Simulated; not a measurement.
# Ge2Zn2P4, PBE: a self-consistent calculation at fixed positions

Program: an electronic-structure code (development build), plane waves with its own PAW datasets. The cell matches entry 2310649 of the Crystallography Open Database, at 1.001 times its volume per atom.

## Input

Lengths are in Å, energies in eV and positions fractional. Keys for the starting density, mixing and convergence are left out.

```yaml
crystal:
  lattice:
    - [0.0, 5.462407, 0.0]
    - [5.462407, 0.0, 0.0]
    - [2.731204, 2.731204, -5.382372]
  atoms:
    - { symbol: Ge, position: [0.5, 0.5, 0.0] }
    - { symbol: Ge, position: [0.25, 0.75, 0.5] }
    - { symbol: Zn, position: [0.0, 0.0, 0.0] }
    - { symbol: Zn, position: [0.75, 0.25, 0.5] }
    - { symbol: P, position: [0.375, 0.389, 0.75] }
    - { symbol: P, position: [0.611, 0.125, 0.25] }
    - { symbol: P, position: [0.875, 0.861, 0.75] }
    - { symbol: P, position: [0.139, 0.625, 0.25] }
kpoints:
  mp_grid: { grid: [4, 4, 4], shift: [0.0, 0.0, 0.0] }
magnetization:
  spin_polarized: false
scf:
  occupations: { method: gaussian, width: 0.2247 }
  lower_state_search: "off"
hamiltonian:
  pseudopotentials: { kind: paw }
  xc: pbe
basis:
  ecutwfc: 420
```

## Result

- Free energy: -18252.4844 eV per cell, -2281.5606 eV per atom (its zero depends on the PAW datasets)
- Energy extrapolated to zero smearing: -18252.4844 eV per cell
- Valence electrons: 72
- k-points at the start of the run: 13
- Spin: not polarised

Electrons near each atom are the smooth valence density's integral over a sphere (radii in Å: Ge 1.40, Zn 1.40, P 1.39). The spheres may overlap, only waves up to 11 Å⁻¹ are summed, and the values aren't ionic charges.

| Atom | Electrons |
|---|---|
| Ge 1 | 13.32 |
| Ge 2 | 13.32 |
| Zn 3 | 11.50 |
| Zn 4 | 11.50 |
| P 5 | 4.68 |
| P 6 | 4.68 |
| P 7 | 4.68 |
| P 8 | 4.68 |

Long-wave Fourier components of the smooth valence density, as its integral over the cell times exp(-iG·r), in electrons:

| h k l | d, Å | Re | Im |
|---|---|---|---|
| 0 1 1 | 4.871 | -1.94 | -1.94 |
| 1 0 1 | 4.871 | -1.94 | 1.94 |
| 0 1 0 | 4.871 | -1.94 | 1.94 |
| 1 0 0 | 4.871 | -1.94 | -1.94 |
| 1 1 0 | 3.138 | 37.0 | 7.92 |
| 1 1 2 | 3.138 | 37.0 | -7.92 |
| 1 -1 1 | 3.138 | 37.0 | 7.92 |
| 1 -1 -1 | 3.138 | 37.0 | -7.92 |
| 0 1 2 | 2.999 | -0.92 | 0.92 |
| 0 1 -1 | 2.999 | -0.92 | -0.92 |
| 1 0 2 | 2.999 | -0.92 | -0.92 |
| 1 0 -1 | 2.999 | -0.92 | 0.92 |
| 0 2 1 | 2.731 | 28.6 | 0.00 |
| 2 0 1 | 2.731 | 28.6 | 0.00 |

This state isn't known to be the ground state.
